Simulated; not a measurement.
# Sb2Br6, PBE: a self-consistent calculation at fixed positions

Program: an electronic-structure code (development build), plane waves with its own PAW datasets. The cell is a known structure type with other elements put in, then strained and with its atoms displaced. It was generated, and needn't be a real material.

## Input

Lengths are in Å, energies in eV and positions fractional. Keys for the starting density, mixing and convergence are left out.

```yaml
crystal:
  lattice:
    - [3.392049, 6.031843, 0.004442]
    - [-3.396395, 6.034352, -0.032757]
    - [0.036095, -4.037291, 6.423918]
  atoms:
    - { symbol: Sb, position: [0.200908, 0.193562, 0.55822] }
    - { symbol: Sb, position: [0.885836, 0.832573, 0.494788] }
    - { symbol: Br, position: [0.455852, 0.056099, 0.25082] }
    - { symbol: Br, position: [0.743655, 0.457587, 0.221607] }
    - { symbol: Br, position: [0.070239, 0.766516, 0.287801] }
    - { symbol: Br, position: [0.542728, 0.977195, 0.747584] }
    - { symbol: Br, position: [0.280747, 0.559062, 0.736731] }
    - { symbol: Br, position: [0.913359, 0.231058, 0.73628] }
kpoints:
  mp_grid: { grid: [3, 3, 3], shift: [0.5, 0.0, 0.0] }
magnetization:
  spin_polarized: false
scf:
  occupations: { method: gaussian, width: 0.0222 }
  lower_state_search: "off"
hamiltonian:
  pseudopotentials: { kind: paw }
  xc: pbe
basis:
  ecutwfc: 420
```

## Result

- Free energy: -29669.9397 eV per cell, -3708.7425 eV per atom (its zero depends on the PAW datasets)
- Energy extrapolated to zero smearing: -29669.9397 eV per cell
- Valence electrons: 72
- k-points at the start of the run: 14
- Spin: not polarised

Electrons near each atom are the smooth valence density's integral over a sphere (radii in Å: Sb 1.40, Br 1.40). The spheres may overlap, only waves up to 11 Å⁻¹ are summed, and the values aren't ionic charges.

| Atom | Electrons |
|---|---|
| Sb 1 | 13.17 |
| Sb 2 | 13.28 |
| Br 3 | 6.05 |
| Br 4 | 6.06 |
| Br 5 | 6.33 |
| Br 6 | 6.27 |
| Br 7 | 6.16 |
| Br 8 | 6.14 |

Long-wave Fourier components of the smooth valence density, as its integral over the cell times exp(-iG·r), in electrons:

| h k l | d, Å | Re | Im |
|---|---|---|---|
| 0 0 1 | 6.414 | -26.3 | 4.11 |
| 1 1 -1 | 5.764 | 9.00 | -5.71 |
| 1 0 0 | 5.665 | 10.8 | -2.94 |
| 0 1 0 | 5.638 | 11.7 | -1.56 |
| 1 1 0 | 5.101 | -11.8 | 4.96 |
| 0 1 -1 | 5.067 | -19.1 | -2.91 |
| 1 0 -1 | 5.022 | -20.5 | 4.13 |
| 1 1 -2 | 3.770 | 0.15 | -0.24 |
| 1 0 1 | 3.745 | -5.91 | 3.80 |
| 0 1 1 | 3.712 | -2.00 | 0.72 |
| 1 2 -1 | 3.461 | 8.37 | -3.67 |
| 2 1 -1 | 3.459 | 7.52 | -7.82 |
| 1 -1 0 | 3.394 | 8.78 | -4.38 |
| 0 1 -2 | 3.244 | 14.4 | 2.50 |

This state isn't known to be the ground state.
